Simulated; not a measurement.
# Si4Rh4Lu4, a composed functional: a self-consistent calculation at fixed positions

Program: an electronic-structure code (development build), plane waves with its own PAW datasets. The cell is a known structure type with other elements put in, then strained and with its atoms displaced. It was generated, and needn't be a real material.

## Input

Lengths are in Å, energies in eV and positions fractional. Keys for the starting density, mixing and convergence are left out.

```yaml
crystal:
  lattice:
    - [6.658605, 0.000484, -4.5e-05]
    - [0.000303, 4.167603, 0.000134]
    - [-5.0e-05, 0.000239, 7.40771]
  atoms:
    - { symbol: Si, position: [0.813418, 0.178857, 0.608971] }
    - { symbol: Si, position: [0.692292, 0.775908, 0.110354] }
    - { symbol: Si, position: [0.29287, 0.265517, 0.909423] }
    - { symbol: Si, position: [0.242833, 0.75479, 0.418323] }
    - { symbol: Rh, position: [0.168754, 0.337052, 0.553085] }
    - { symbol: Rh, position: [0.36078, 0.789591, 0.036104] }
    - { symbol: Rh, position: [0.652513, 0.207978, 0.903136] }
    - { symbol: Rh, position: [0.858894, 0.72286, 0.465437] }
    - { symbol: Lu, position: [0.484752, 0.211909, 0.31014] }
    - { symbol: Lu, position: [0.976687, 0.808503, 0.851862] }
    - { symbol: Lu, position: [0.018786, 0.285108, 0.193593] }
    - { symbol: Lu, position: [0.466602, 0.796988, 0.672289] }
kpoints:
  mp_grid: { grid: [3, 4, 3], shift: [0.5, 0.5, 0.5] }
magnetization:
  spin_polarized: false
scf:
  occupations: { method: cold, width: 0.0202 }
  lower_state_search: "off"
hamiltonian:
  pseudopotentials: { kind: paw }
  xc: { exchange: { rpbe: 0.54, slater: 0.46 }, correlation: lda }
basis:
  ecutwfc: 420
```

## Result

- Free energy: -86740.3211 eV per cell, -7228.3601 eV per atom (its zero depends on the PAW datasets)
- Energy extrapolated to zero smearing: -86740.3213 eV per cell
- Valence electrons: 184
- k-points at the start of the run: 18
- Spin: not polarised

Electrons near each atom are the smooth valence density's integral over a sphere (radii in Å: Si 1.40, Rh 1.40, Lu 1.40). The spheres may overlap, only waves up to 11 Å⁻¹ are summed, and the values aren't ionic charges.

| Atom | Electrons |
|---|---|
| Si 1 | 3.94 |
| Si 2 | 3.76 |
| Si 3 | 3.92 |
| Si 4 | 4.27 |
| Rh 5 | 16.73 |
| Rh 6 | 16.73 |
| Rh 7 | 16.59 |
| Rh 8 | 16.52 |
| Lu 9 | 23.10 |
| Lu 10 | 23.10 |
| Lu 11 | 22.96 |
| Lu 12 | 23.21 |

Long-wave Fourier components of the smooth valence density, as its integral over the cell times exp(-iG·r), in electrons:

| h k l | d, Å | Re | Im |
|---|---|---|---|
| 0 0 1 | 7.408 | 0.33 | 3.15 |
| 1 0 0 | 6.659 | -1.90 | -7.34 |
| 1 0 -1 | 4.952 | 9.86 | 7.02 |
| 1 0 1 | 4.952 | -0.98 | 0.81 |
| 0 1 0 | 4.168 | 12.2 | 1.01 |
| 0 0 2 | 3.704 | -5.63 | 6.65 |
| 0 1 1 | 3.632 | -33.8 | 11.7 |
| 0 1 -1 | 3.632 | 57.0 | -7.89 |
| 1 1 0 | 3.533 | -17.7 | 5.92 |
| 1 -1 0 | 3.533 | -12.6 | 4.45 |
| 2 0 0 | 3.329 | 50.3 | 14.7 |
| 1 0 -2 | 3.237 | 29.6 | -5.11 |
| 1 0 2 | 3.237 | -17.2 | 2.90 |
| 1 1 1 | 3.189 | 26.8 | 13.4 |

This state isn't known to be the ground state.
